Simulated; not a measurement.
# Au2Tl2Cl8, PBE: a self-consistent calculation at fixed positions

Program: an electronic-structure code (development build), plane waves with its own PAW datasets. The cell matches entry 2018865 of the Crystallography Open Database, at 0.995 times its volume per atom.

## Input

Lengths are in Å, energies in eV and positions fractional. Keys for the starting density, mixing and convergence are left out.

```yaml
crystal:
  lattice:
    - [0.0, 5.815193, 0.0]
    - [6.138648, -2.907597, 0.0]
    - [2.024256, 0.0, -9.450333]
  atoms:
    - { symbol: Au, position: [0.0, 0.5, 0.5] }
    - { symbol: Au, position: [0.5, 0.5, 0.0] }
    - { symbol: Tl, position: [0.226, 0.0, 0.75] }
    - { symbol: Tl, position: [0.774, 0.0, 0.25] }
    - { symbol: Cl, position: [0.7956, 0.124, 0.57] }
    - { symbol: Cl, position: [0.6716, 0.876, 0.93] }
    - { symbol: Cl, position: [0.2044, 0.876, 0.43] }
    - { symbol: Cl, position: [0.3284, 0.124, 0.07] }
    - { symbol: Cl, position: [0.7211, 0.5388, 0.645] }
    - { symbol: Cl, position: [0.1823, 0.4612, 0.855] }
    - { symbol: Cl, position: [0.2789, 0.4612, 0.355] }
    - { symbol: Cl, position: [0.8177, 0.5388, 0.145] }
kpoints:
  mp_grid: { grid: [4, 3, 2], shift: [0.5, 0.0, 0.5] }
magnetization:
  spin_polarized: false
scf:
  occupations: { method: fermi_dirac }
  lower_state_search: "off"
hamiltonian:
  pseudopotentials: { kind: paw }
  xc: pbe
basis:
  ecutwfc: 420
```

## Result

- Free energy: -57830.0503 eV per cell, -4819.1709 eV per atom (its zero depends on the PAW datasets)
- Energy extrapolated to zero smearing: -57830.0501 eV per cell
- Valence electrons: 120
- k-points at the start of the run: 12
- Spin: not polarised

Electrons near each atom are the smooth valence density's integral over a sphere (radii in Å: Au 1.40, Tl 1.40, Cl 1.28). The spheres may overlap, only waves up to 11 Å⁻¹ are summed, and the values aren't ionic charges.

| Atom | Electrons |
|---|---|
| Au 1 | 18.09 |
| Au 2 | 18.09 |
| Tl 3 | 11.09 |
| Tl 4 | 11.09 |
| Cl 5 | 6.24 |
| Cl 6 | 6.24 |
| Cl 7 | 6.24 |
| Cl 8 | 6.24 |
| Cl 9 | 6.23 |
| Cl 10 | 6.23 |
| Cl 11 | 6.23 |
| Cl 12 | 6.23 |

Long-wave Fourier components of the smooth valence density, as the integral over the cell of the density times exp(-iG·r), in electrons:

| h k l | d, Å | Re | Im |
|---|---|---|---|
| 0 1 0 | 6.003 | -17.6 | 0.00 |
| 1 -1 0 | 5.234 | 3.54 | 0.00 |
| 1 0 0 | 5.234 | 3.54 | 0.00 |
| 1 0 1 | 4.766 | -23.6 | 0.00 |
| 1 -1 -1 | 4.766 | 23.6 | 0.00 |
| 0 0 2 | 4.725 | 19.4 | 0.00 |
| 1 -1 1 | 4.411 | 42.7 | 0.00 |
| 1 0 -1 | 4.411 | -42.7 | 0.00 |
| 0 1 2 | 4.160 | -39.2 | 0.00 |
| 1 0 2 | 3.678 | 12.7 | 0.00 |
| 1 -1 -2 | 3.678 | 12.7 | 0.00 |
| 0 1 -2 | 3.384 | -24.6 | 0.00 |
| 1 0 -2 | 3.358 | -19.0 | 0.00 |
| 1 -1 2 | 3.358 | -19.0 | 0.00 |

This state isn't known to be the ground state.
